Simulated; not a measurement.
# Ca2Ir2O6, PBE with spin-orbit coupling: a self-consistent calculation at fixed positions

Program: an electronic-structure code (development build), plane waves with its own PAW datasets. The cell is strained, with displaced atoms. It was generated, and needn't be a real material.

## Input

Lengths are in Å, energies in eV and positions fractional. Keys for the starting density, mixing and convergence are left out.

```yaml
crystal:
  lattice:
    - [3.10207, -0.05857, -0.016079]
    - [1.643309, -4.88221, 0.065237]
    - [0.037418, 0.108242, -7.167591]
  atoms:
    - { symbol: Ca, position: [0.233882, 0.505073, 0.746514] }
    - { symbol: Ca, position: [0.754807, 0.500428, 0.263394] }
    - { symbol: Ir, position: [0.995611, 0.012418, 0.986306] }
    - { symbol: Ir, position: [0.036663, 0.993559, 0.481963] }
    - { symbol: O, position: [0.906488, 0.163596, 0.748334] }
    - { symbol: O, position: [0.056783, 0.831986, 0.227025] }
    - { symbol: O, position: [0.66619, 0.730153, 0.976935] }
    - { symbol: O, position: [0.363241, 0.287224, 0.448883] }
    - { symbol: O, position: [0.351784, 0.272722, 0.047076] }
    - { symbol: O, position: [0.657609, 0.718639, 0.565496] }
kpoints:
  mp_grid: { grid: [6, 4, 3], shift: [0.5, 0.5, 0.0] }
magnetization:
  noncollinear: true
  spin_orbit: true
scf:
  occupations: { method: fermi_dirac, width: 0.0704 }
hamiltonian:
  pseudopotentials: { kind: paw_fr }
  xc: pbe
basis:
  ecutwfc: 420
```

## Result

- Free energy: -30973.3506 eV per cell, -3097.3351 eV per atom (its zero depends on the PAW datasets)
- Energy extrapolated to zero smearing: -30973.3124 eV per cell
- Valence electrons: 90
- k-points at the start of the run: 36
- Spin: spinor wavefunctions, with every site's spin moment under 0.01 μB

Electrons near each atom are the smooth valence density's integral over a sphere (radii in Å: Ca 1.40, Ir 1.40, O 0.95). The spheres may overlap, only waves up to 11 Å⁻¹ are summed, and the values aren't ionic charges.

| Atom | Electrons |
|---|---|
| Ca 1 | 8.84 |
| Ca 2 | 8.86 |
| Ir 3 | 16.56 |
| Ir 4 | 16.13 |
| O 5 | 5.80 |
| O 6 | 5.78 |
| O 7 | 5.69 |
| O 8 | 5.68 |
| O 9 | 5.70 |
| O 10 | 5.68 |

Long-wave Fourier components of the smooth valence density, as its integral over the cell times exp(-iG·r), in electrons:

| h k l | d, Å | Re | Im |
|---|---|---|---|
| 0 0 1 | 7.165 | 0.32 | -0.69 |
| 0 1 0 | 4.849 | 13.1 | -0.09 |
| 0 1 -1 | 4.074 | -1.13 | -0.33 |
| 0 1 1 | 3.960 | 4.62 | -0.53 |
| 0 0 2 | 3.582 | 15.7 | 1.81 |
| 1 1 0 | 2.986 | 13.6 | -0.47 |
| 0 1 -2 | 2.924 | 19.8 | -3.02 |
| 1 0 0 | 2.921 | 17.2 | -0.37 |
| 0 1 2 | 2.840 | 25.2 | 2.19 |
| 1 1 1 | 2.758 | -3.19 | 1.91 |
| 1 1 -1 | 2.755 | 2.21 | 1.58 |
| 1 0 1 | 2.724 | 3.41 | 2.01 |
| 1 0 -1 | 2.686 | -1.43 | 1.73 |
| 0 2 0 | 2.424 | 6.62 | -0.60 |

This state isn't known to be the ground state.
